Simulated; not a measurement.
# La4Bi4, a composed functional: a self-consistent calculation at fixed positions

Program: an electronic-structure code (development build), plane waves with its own PAW datasets. The cell is strained, with displaced atoms. It was generated, and needn't be a real material.

## Input

Lengths are in Å, energies in eV and positions fractional. Keys for the starting density, mixing and convergence are left out.

```yaml
crystal:
  lattice:
    - [-3.303899, 0.039538, 3.242693]
    - [3.295419, -6.538169, 3.155138]
    - [3.574089, 6.895914, 3.591958]
  atoms:
    - { symbol: La, position: [0.035412, 0.982755, 0.971062] }
    - { symbol: La, position: [0.961795, 0.494022, 0.513109] }
    - { symbol: La, position: [0.492934, 0.011494, 0.497022] }
    - { symbol: La, position: [0.537888, 0.49499, 0.991958] }
    - { symbol: Bi, position: [0.004635, 0.219537, 0.742701] }
    - { symbol: Bi, position: [0.017933, 0.719041, 0.243317] }
    - { symbol: Bi, position: [0.516067, 0.213944, 0.248074] }
    - { symbol: Bi, position: [0.55583, 0.735364, 0.74014] }
kpoints:
  mp_grid: { grid: [4, 3, 3], shift: [0.5, 0.0, 0.0] }
magnetization:
  spin_polarized: false
scf:
  occupations: { method: fermi_dirac, width: 0.0617 }
  lower_state_search: "off"
hamiltonian:
  pseudopotentials: { kind: paw }
  xc:
    exchange: { pbe: { weight: 1.0, kappa: 0.867, mu: 0.1316 } }
    correlation: lyp
basis:
  ecutwfc: 420
```

## Result

- Free energy: -73525.5555 eV per cell, -9190.6944 eV per atom (its zero depends on the PAW datasets)
- Energy extrapolated to zero smearing: -73525.5521 eV per cell
- Valence electrons: 104
- k-points at the start of the run: 18
- Spin: not polarised

Electrons near each atom are the smooth valence density's integral over a sphere (radii in Å: La 1.40, Bi 1.40). The spheres may overlap, only waves up to 11 Å⁻¹ are summed, and the values aren't ionic charges.

| Atom | Electrons |
|---|---|
| La 1 | 8.16 |
| La 2 | 8.18 |
| La 3 | 8.18 |
| La 4 | 8.14 |
| Bi 5 | 13.10 |
| Bi 6 | 13.01 |
| Bi 7 | 13.03 |
| Bi 8 | 13.11 |

Long-wave Fourier components of the smooth valence density, as its integral over the cell times exp(-iG·r), in electrons:

| h k l | d, Å | Re | Im |
|---|---|---|---|
| 0 0 1 | 8.101 | -0.88 | 2.65 |
| 0 1 0 | 7.545 | 1.69 | -0.02 |
| 0 1 -1 | 6.702 | -0.07 | 0.65 |
| 0 1 1 | 4.803 | -0.45 | 2.43 |
| 1 0 0 | 4.628 | 0.51 | 4.87 |
| 0 1 -2 | 4.173 | -2.45 | -3.28 |
| 0 0 2 | 4.051 | -18.2 | -1.39 |
| 1 0 -1 | 4.028 | 3.91 | -3.30 |
| 1 0 1 | 4.009 | -2.76 | 0.73 |
| 1 -1 0 | 3.990 | -0.14 | -5.58 |
| 0 2 -1 | 3.940 | 3.34 | 1.28 |
| 1 1 0 | 3.901 | -3.03 | -2.94 |
| 1 -1 1 | 3.841 | -16.1 | 10.6 |
| 1 1 -1 | 3.777 | -17.6 | -0.88 |

This state isn't known to be the ground state.
